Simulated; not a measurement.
# Pd4Pb2La4, PBE: a self-consistent calculation at fixed positions

Program: an electronic-structure code (development build), plane waves with its own PAW datasets. The cell matches entry 1532870 of the Crystallography Open Database, at 1.032 times its volume per atom.

## Input

Lengths are in Å, energies in eV and positions fractional. Keys for the starting density, mixing and convergence are left out.

```yaml
crystal:
  lattice:
    - [8.034669, 0.0, 0.0]
    - [0.0, 8.034669, 0.0]
    - [0.0, 0.0, 3.975045]
  atoms:
    - { symbol: Pd, position: [0.3767, 0.8767, 0.0] }
    - { symbol: Pd, position: [0.1233, 0.3767, 0.0] }
    - { symbol: Pd, position: [0.6233, 0.1233, 0.0] }
    - { symbol: Pd, position: [0.8767, 0.6233, 0.0] }
    - { symbol: Pb, position: [0.0, 0.0, 0.0] }
    - { symbol: Pb, position: [0.5, 0.5, 0.0] }
    - { symbol: La, position: [0.1778, 0.6778, 0.5] }
    - { symbol: La, position: [0.3222, 0.1778, 0.5] }
    - { symbol: La, position: [0.8222, 0.3222, 0.5] }
    - { symbol: La, position: [0.6778, 0.8222, 0.5] }
kpoints:
  mp_grid: { grid: [3, 3, 5], shift: [0.5, 0.5, 0.0] }
magnetization:
  spin_polarized: false
scf:
  occupations: { method: fermi_dirac }
  lower_state_search: "off"
hamiltonian:
  pseudopotentials: { kind: paw }
  xc: pbe
basis:
  ecutwfc: 420
```

## Result

- Free energy: -76713.0022 eV per cell, -7671.3002 eV per atom (its zero depends on the PAW datasets)
- Energy extrapolated to zero smearing: -76712.8916 eV per cell
- Valence electrons: 144
- k-points at the start of the run: 9
- Spin: not polarised

Electrons near each atom are the smooth valence density's integral over a sphere (radii in Å: Pd 1.40, Pb 1.40, La 1.40). The spheres may overlap, only waves up to 11 Å⁻¹ are summed, and the values aren't ionic charges.

| Atom | Electrons |
|---|---|
| Pd 1 | 17.30 |
| Pd 2 | 17.30 |
| Pd 3 | 17.30 |
| Pd 4 | 17.30 |
| Pb 5 | 12.07 |
| Pb 6 | 12.07 |
| La 7 | 8.22 |
| La 8 | 8.22 |
| La 9 | 8.22 |
| La 10 | 8.22 |

Long-wave Fourier components of the smooth valence density, as its integral over the cell times exp(-iG·r), in electrons:

| h k l | d, Å | Re | Im |
|---|---|---|---|
| 1 1 0 | 5.681 | -15.5 | 0.00 |
| 1 -1 0 | 5.681 | -15.5 | 0.00 |
| 0 2 0 | 4.017 | 5.80 | 0.00 |
| 2 0 0 | 4.017 | 5.80 | 0.00 |
| 0 0 1 | 3.975 | 51.5 | 0.00 |
| 1 2 0 | 3.593 | 22.2 | 0.00 |
| 1 -2 0 | 3.593 | -22.2 | 0.00 |
| 2 1 0 | 3.593 | -22.2 | 0.00 |
| 2 -1 0 | 3.593 | 22.2 | 0.00 |
| 1 1 1 | 3.257 | -5.63 | 0.00 |
| 1 1 -1 | 3.257 | -5.63 | 0.00 |
| 1 -1 1 | 3.257 | -5.63 | 0.00 |
| 1 -1 -1 | 3.257 | -5.63 | 0.00 |
| 2 2 0 | 2.841 | 19.7 | 0.00 |

This state isn't known to be the ground state.
